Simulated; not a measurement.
# Bi2P3O7, LDA: a self-consistent calculation at fixed positions

Program: an electronic-structure code (development build), plane waves with its own PAW datasets. The cell is a crystal's, with a point defect. It was generated, and needn't be a real material.

## Input

Lengths are in Å, energies in eV and positions fractional. Keys for the starting density, mixing and convergence are left out.

```yaml
crystal:
  lattice:
    - [4.940795, 0.008039, 0.033359]
    - [0.01163, 7.2733, -0.006491]
    - [-0.491286, -0.005156, 4.928342]
  atoms:
    - { symbol: Bi, position: [0.092097, 0.997409, 0.187357] }
    - { symbol: Bi, position: [0.835569, 0.518467, 0.817467] }
    - { symbol: P, position: [0.263124, 0.505086, 0.322711] }
    - { symbol: P, position: [0.678235, 0.00317, 0.701486] }
    - { symbol: O, position: [0.247023, 0.323404, 0.145701] }
    - { symbol: O, position: [0.797046, 0.809799, 0.936428] }
    - { symbol: O, position: [0.116312, 0.671005, 0.201923] }
    - { symbol: O, position: [0.894457, 0.183471, 0.741036] }
    - { symbol: O, position: [0.66855, 0.554809, 0.277136] }
    - { symbol: O, position: [0.414606, 0.071531, 0.75699] }
    - { symbol: P, position: [0.330558, 0.436555, 0.671427] }
    - { symbol: O, position: [0.693659, 0.941839, 0.357482] }
kpoints:
  mp_grid: { grid: [4, 3, 4], shift: [0.5, 0.0, 0.5] }
magnetization:
  spin_polarized: false
scf:
  occupations: { method: fermi_dirac, width: 0.0275 }
  lower_state_search: "off"
hamiltonian:
  pseudopotentials: { kind: paw }
  xc: lda
total_charge: 1
basis:
  ecutwfc: 420
```

## Result

- Free energy: -30236.5145 eV per cell, -2519.7095 eV per atom (its zero depends on the PAW datasets)
- Energy extrapolated to zero smearing: -30236.5098 eV per cell
- Valence electrons: 86
- k-points at the start of the run: 24
- Spin: not polarised

Electrons near each atom are the smooth valence density's integral over a sphere (radii in Å: Bi 1.40, P 1.39, O 0.95). The spheres may overlap, only waves up to 11 Å⁻¹ are summed, and the values aren't ionic charges.

| Atom | Electrons |
|---|---|
| Bi 1 | 12.45 |
| Bi 2 | 12.63 |
| P 3 | 7.70 |
| P 4 | 7.52 |
| O 5 | 5.71 |
| O 6 | 5.59 |
| O 7 | 5.85 |
| O 8 | 5.63 |
| O 9 | 5.38 |
| O 10 | 5.86 |
| P 11 | 4.90 |
| O 12 | 5.58 |

Long-wave Fourier components of the smooth valence density, as its integral over the cell times exp(-iG·r), in electrons:

| h k l | d, Å | Re | Im |
|---|---|---|---|
| 0 1 0 | 7.273 | 0.49 | 1.60 |
| 0 0 1 | 4.931 | 10.4 | -3.17 |
| 1 0 0 | 4.920 | 12.5 | 6.79 |
| 0 1 -1 | 4.085 | -10.1 | 5.98 |
| 1 1 0 | 4.081 | -8.76 | 0.67 |
| 0 1 1 | 4.078 | 8.07 | -0.58 |
| 1 -1 0 | 4.069 | 10.0 | -4.67 |
| 1 0 -1 | 3.656 | 24.8 | 3.41 |
| 0 2 0 | 3.637 | 22.3 | -4.59 |
| 1 0 1 | 3.332 | -5.47 | -4.65 |
| 1 1 -1 | 3.271 | -9.54 | 7.00 |
| 1 -1 -1 | 3.262 | 3.62 | 5.01 |
| 1 1 1 | 3.030 | 2.30 | -11.8 |
| 1 -1 1 | 3.029 | 6.95 | -20.8 |

This state isn't known to be the ground state.
